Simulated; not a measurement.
# Bi4Th2, HSE06: a self-consistent calculation at fixed positions

Program: an electronic-structure code (development build), plane waves with its own PAW datasets. The cell is strained, with displaced atoms. It was generated, and needn't be a real material.

## Input

Lengths are in Å, energies in eV and positions fractional. Keys for the starting density, mixing and convergence are left out.

```yaml
crystal:
  lattice:
    - [4.33623, -0.019677, -0.01529]
    - [-0.019677, 4.479162, -0.055893]
    - [-0.031649, -0.115692, 9.097042]
  atoms:
    - { symbol: Bi, position: [0.9385, 0.013764, 0.03666] }
    - { symbol: Bi, position: [0.469145, 0.466988, 0.007313] }
    - { symbol: Bi, position: [0.457661, 0.953078, 0.641728] }
    - { symbol: Bi, position: [0.967138, 0.498832, 0.351528] }
    - { symbol: Th, position: [0.504954, 0.038011, 0.260186] }
    - { symbol: Th, position: [0.924459, 0.498261, 0.699645] }
kpoints:
  mp_grid: { grid: [3, 3, 1], shift: [0, 0, 0] }
magnetization:
  spin_polarized: false
scf:
  occupations: { method: fermi_dirac }
hamiltonian:
  pseudopotentials: { kind: paw }
  xc: hse06
basis:
  ecutwfc: 420
```

## Result

The hybrid ran on the mesh above. Its free energy and density were then corrected to a 4×4×2 mesh, by adding the change that a PBE run showed between the two meshes.

- Free energy: -76074.9076 eV per cell, -12679.1513 eV per atom (its zero depends on the PAW datasets)
- Valence electrons: 84
- k-points at the start of the run: 5
- Spin: not polarised

Electrons near each atom are the smooth valence density's integral over a sphere (radii in Å: Bi 1.40, Th 1.40). The spheres may overlap, only waves up to 11 Å⁻¹ are summed, and the values aren't ionic charges.

| Atom | Electrons |
|---|---|
| Bi 1 | 13.12 |
| Bi 2 | 13.02 |
| Bi 3 | 13.12 |
| Bi 4 | 13.12 |
| Th 5 | 8.67 |
| Th 6 | 8.48 |

Long-wave Fourier components of the smooth valence density, as the integral over the cell of the density times exp(-iG·r), in electrons:

| h k l | d, Å | Re | Im |
|---|---|---|---|
| 0 0 1 | 9.095 | 6.38 | -4.68 |
| 0 0 2 | 4.547 | 2.76 | -9.42 |
| 0 1 0 | 4.478 | -0.37 | -1.76 |
| 1 0 0 | 4.336 | -1.28 | 4.62 |
| 0 1 -1 | 4.058 | 5.59 | -7.19 |
| 0 1 1 | 3.978 | -2.67 | -2.10 |
| 1 0 -1 | 3.925 | -4.03 | 7.81 |
| 1 0 1 | 3.903 | 0.35 | -5.14 |
| 0 1 -2 | 3.232 | -2.75 | 14.4 |
| 0 1 2 | 3.151 | 1.44 | -17.7 |
| 1 0 -2 | 3.149 | 0.69 | -10.9 |
| 1 -1 0 | 3.129 | -8.26 | -0.39 |
| 1 0 2 | 3.127 | -2.14 | 9.85 |
| 1 1 0 | 3.101 | -6.87 | -1.19 |

This state isn't known to be the ground state.
